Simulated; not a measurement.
# KCrO2, r2SCAN: a self-consistent calculation at fixed positions

Program: an electronic-structure code (development build), plane waves with its own PAW datasets. The cell is a known structure type with other elements put in, then strained and with its atoms displaced. It was generated, and needn't be a real material.

## Input

Lengths are in Å, energies in eV and positions fractional. Keys for the starting density, mixing and convergence are left out.

```yaml
crystal:
  lattice:
    - [3.374405, 0.013906, -0.002631]
    - [-1.675159, 2.866737, 0.035379]
    - [-1.687623, 1.017243, 5.790921]
  atoms:
    - { symbol: K, position: [0.985391, 0.999461, 0.003916] }
    - { symbol: Cr, position: [0.519491, 0.432807, 0.511369] }
    - { symbol: O, position: [0.258194, 0.742197, 0.767348] }
    - { symbol: O, position: [0.844783, 0.342081, 0.267385] }
kpoints:
  mp_grid: { grid: [6, 6, 3], shift: [0.0, 0.5, 0.5] }
magnetization:
  spin_polarized: false
scf:
  occupations: { method: fermi_dirac }
  lower_state_search: "off"
hamiltonian:
  pseudopotentials: { kind: paw }
  xc: r2scan
basis:
  ecutwfc: 500
```

## Result

- Free energy: -6059.1101 eV per cell, -1514.7775 eV per atom (its zero depends on the PAW datasets)
- Energy extrapolated to zero smearing: -6058.9973 eV per cell
- Valence electrons: 35
- k-points at the start of the run: 54
- Spin: not polarised

Electrons near each atom are the smooth valence density's integral over a sphere (radii in Å: K 1.40, Cr 1.40, O 0.95). The spheres may overlap, only waves up to 11 Å⁻¹ are summed, and the values aren't ionic charges.

| Atom | Electrons |
|---|---|
| K 1 | 8.17 |
| Cr 2 | 12.65 |
| O 3 | 5.53 |
| O 4 | 5.53 |

Long-wave Fourier components of the smooth valence density, as the integral over the cell of the density times exp(-iG·r), in electrons:

| h k l | d, Å | Re | Im |
|---|---|---|---|
| 0 0 1 | 5.777 | -4.64 | 0.69 |
| 0 0 2 | 2.889 | 5.22 | 0.38 |
| 1 0 0 | 2.885 | -1.78 | 0.78 |
| 1 -1 -1 | 2.866 | -2.72 | 4.67 |
| 0 1 0 | 2.824 | -5.81 | -2.95 |
| 1 0 -1 | 2.759 | 5.43 | 1.84 |
| 0 1 1 | 2.746 | 5.37 | 5.84 |
| 1 -1 0 | 2.739 | 3.67 | -3.63 |
| 1 0 1 | 2.433 | 18.4 | -4.31 |
| 1 -1 -2 | 2.424 | 18.7 | -1.35 |
| 0 1 -1 | 2.369 | 17.7 | 2.71 |
| 0 1 2 | 2.238 | -1.65 | -3.25 |
| 1 0 -2 | 2.222 | -5.68 | 0.53 |
| 1 -1 1 | 2.209 | -2.72 | 4.53 |

This state isn't known to be the ground state. Spin polarisation was switched off, and a magnetic state may lie much lower.
